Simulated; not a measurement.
# Cl4Sn2H8C2, PBE: a self-consistent calculation at fixed positions

Program: an electronic-structure code (development build), plane waves with its own PAW datasets. The cell is disordered. It was generated, and needn't be a real material.

## Input

Lengths are in Å, energies in eV and positions fractional. Keys for the starting density, mixing and convergence are left out.

```yaml
crystal:
  lattice:
    - [7.017796, -0.897838, 0.686793]
    - [0.153279, 6.726341, -1.020488]
    - [2.573945, -0.020625, 6.705446]
  atoms:
    - { symbol: Cl, position: [0.765448, 0.13819, 0.871369] }
    - { symbol: Cl, position: [0.773966, 0.167965, 0.374344] }
    - { symbol: Cl, position: [0.118154, 0.455468, 0.649882] }
    - { symbol: Cl, position: [0.476347, 0.397685, 0.789585] }
    - { symbol: Sn, position: [0.302435, 0.859371, 0.101477] }
    - { symbol: Sn, position: [0.269975, 0.959203, 0.631871] }
    - { symbol: H, position: [0.084257, 0.140734, 0.437509] }
    - { symbol: H, position: [0.939753, 0.605136, 0.288874] }
    - { symbol: C, position: [0.185688, 0.384364, 0.221851] }
    - { symbol: C, position: [0.709038, 0.761038, 0.225983] }
    - { symbol: H, position: [0.377356, 0.616608, 0.340654] }
    - { symbol: H, position: [0.656702, 0.513879, 0.433063] }
    - { symbol: H, position: [0.479232, 0.176915, 0.278285] }
    - { symbol: H, position: [0.038766, 0.237384, 0.004139] }
    - { symbol: H, position: [0.588897, 0.435708, 0.206258] }
    - { symbol: H, position: [0.091741, 0.515928, 0.005579] }
kpoints:
  mp_grid: { grid: [3, 3, 3], shift: [0.5, 0.0, 0.5] }
magnetization:
  spin_polarized: false
scf:
  occupations: { method: fermi_dirac }
  lower_state_search: "off"
hamiltonian:
  pseudopotentials: { kind: paw }
  xc: pbe
basis:
  ecutwfc: 420
```

## Result

- Free energy: -16970.2145 eV per cell, -1060.6384 eV per atom (its zero depends on the PAW datasets)
- Energy extrapolated to zero smearing: -16970.1097 eV per cell
- Valence electrons: 72
- k-points at the start of the run: 14
- Spin: not polarised

Electrons near each atom are the smooth valence density's integral over a sphere (radii in Å: Cl 1.28, Sn 1.40, H 0.66, C 1.06). The spheres may overlap, only waves up to 11 Å⁻¹ are summed, and the values aren't ionic charges.

| Atom | Electrons |
|---|---|
| Cl 1 | 6.01 |
| Cl 2 | 5.98 |
| Cl 3 | 6.01 |
| Cl 4 | 6.01 |
| Sn 5 | 11.80 |
| Sn 6 | 11.78 |
| H 7 | 0.42 |
| H 8 | 0.43 |
| C 9 | 2.84 |
| C 10 | 2.86 |
| H 11 | 0.43 |
| H 12 | 0.39 |
| H 13 | 0.43 |
| H 14 | 0.40 |
| H 15 | 0.41 |
| H 16 | 0.41 |

Long-wave Fourier components of the smooth valence density, as its integral over the cell times exp(-iG·r), in electrons:

| h k l | d, Å | Re | Im |
|---|---|---|---|
| 0 1 0 | 6.729 | 10.1 | -3.34 |
| 0 0 1 | 6.407 | 0.05 | 1.73 |
| 1 0 0 | 6.355 | -4.48 | -16.0 |
| 1 0 1 | 6.005 | 1.47 | 0.06 |
| 0 1 -1 | 4.872 | -7.38 | 5.44 |
| 1 -1 1 | 4.851 | 2.89 | 3.96 |
| 1 -1 0 | 4.776 | -15.5 | -1.08 |
| 1 1 0 | 4.478 | 9.37 | -8.52 |
| 0 1 1 | 4.438 | 7.66 | 4.17 |
| 1 1 1 | 4.183 | 1.52 | 3.28 |
| 1 0 -1 | 3.766 | -8.51 | 0.62 |
| 1 0 2 | 3.548 | -24.0 | -1.59 |
| 2 0 1 | 3.522 | 2.13 | 8.57 |
| 0 2 0 | 3.365 | 6.56 | 11.8 |

This state isn't known to be the ground state.
